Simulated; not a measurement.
# Zr4S4, r2SCAN: a self-consistent calculation at fixed positions

Program: an electronic-structure code (development build), plane waves with its own PAW datasets. The cell is strained, with displaced atoms. It was generated, and needn't be a real material.

## Input

Lengths are in Å, energies in eV and positions fractional. Keys for the starting density, mixing and convergence are left out.

```yaml
crystal:
  lattice:
    - [7.301259, 0.109137, 0.148655]
    - [0.054568, 3.506902, 0.163083]
    - [0.132115, 0.289875, 6.418122]
  atoms:
    - { symbol: Zr, position: [0.989636, 0.494177, 0.18708] }
    - { symbol: Zr, position: [0.482288, 0.517375, 0.206973] }
    - { symbol: Zr, position: [0.256513, 0.011527, 0.820348] }
    - { symbol: Zr, position: [0.743345, 0.012175, 0.802957] }
    - { symbol: S, position: [0.984036, 0.490148, 0.672118] }
    - { symbol: S, position: [0.498625, 0.505858, 0.691296] }
    - { symbol: S, position: [0.234577, 0.000615, 0.310875] }
    - { symbol: S, position: [0.729511, 0.973938, 0.331372] }
kpoints:
  mp_grid: { grid: [3, 5, 3], shift: [0.0, 0.0, 0.0] }
magnetization:
  spin_polarized: false
scf:
  occupations: { method: fermi_dirac }
  lower_state_search: "off"
hamiltonian:
  pseudopotentials: { kind: paw }
  xc: r2scan
basis:
  ecutwfc: 500
```

## Result

- Free energy: -20415.1472 eV per cell, -2551.8934 eV per atom (its zero depends on the PAW datasets)
- Energy extrapolated to zero smearing: -20415.0882 eV per cell
- Valence electrons: 72
- k-points at the start of the run: 23
- Spin: not polarised

Electrons near each atom are the smooth valence density's integral over a sphere (radii in Å: Zr 1.40, S 1.32). The spheres may overlap, only waves up to 11 Å⁻¹ are summed, and the values aren't ionic charges.

| Atom | Electrons |
|---|---|
| Zr 1 | 9.88 |
| Zr 2 | 9.93 |
| Zr 3 | 9.89 |
| Zr 4 | 9.95 |
| S 5 | 5.43 |
| S 6 | 5.52 |
| S 7 | 5.51 |
| S 8 | 5.44 |

Long-wave Fourier components of the smooth valence density, as its integral over the cell times exp(-iG·r), in electrons:

| h k l | d, Å | Re | Im |
|---|---|---|---|
| 1 0 0 | 7.295 | -1.00 | 0.00 |
| 0 0 1 | 6.394 | 5.67 | -0.29 |
| 1 0 1 | 4.904 | -1.01 | -2.13 |
| 1 0 -1 | 4.718 | 1.77 | -1.16 |
| 2 0 0 | 3.647 | -0.07 | 1.72 |
| 0 1 0 | 3.495 | -0.03 | -0.06 |
| 2 0 1 | 3.222 | -0.31 | -11.8 |
| 0 0 2 | 3.197 | -26.0 | 1.17 |
| 0 1 1 | 3.191 | 2.39 | 12.4 |
| 1 1 0 | 3.187 | -0.98 | -1.24 |
| 1 -1 0 | 3.118 | -0.29 | 1.21 |
| 2 0 -1 | 3.116 | -0.98 | 13.6 |
| 1 1 1 | 2.973 | -0.94 | -0.93 |
| 1 0 2 | 2.971 | 2.38 | -2.24 |

This state isn't known to be the ground state.
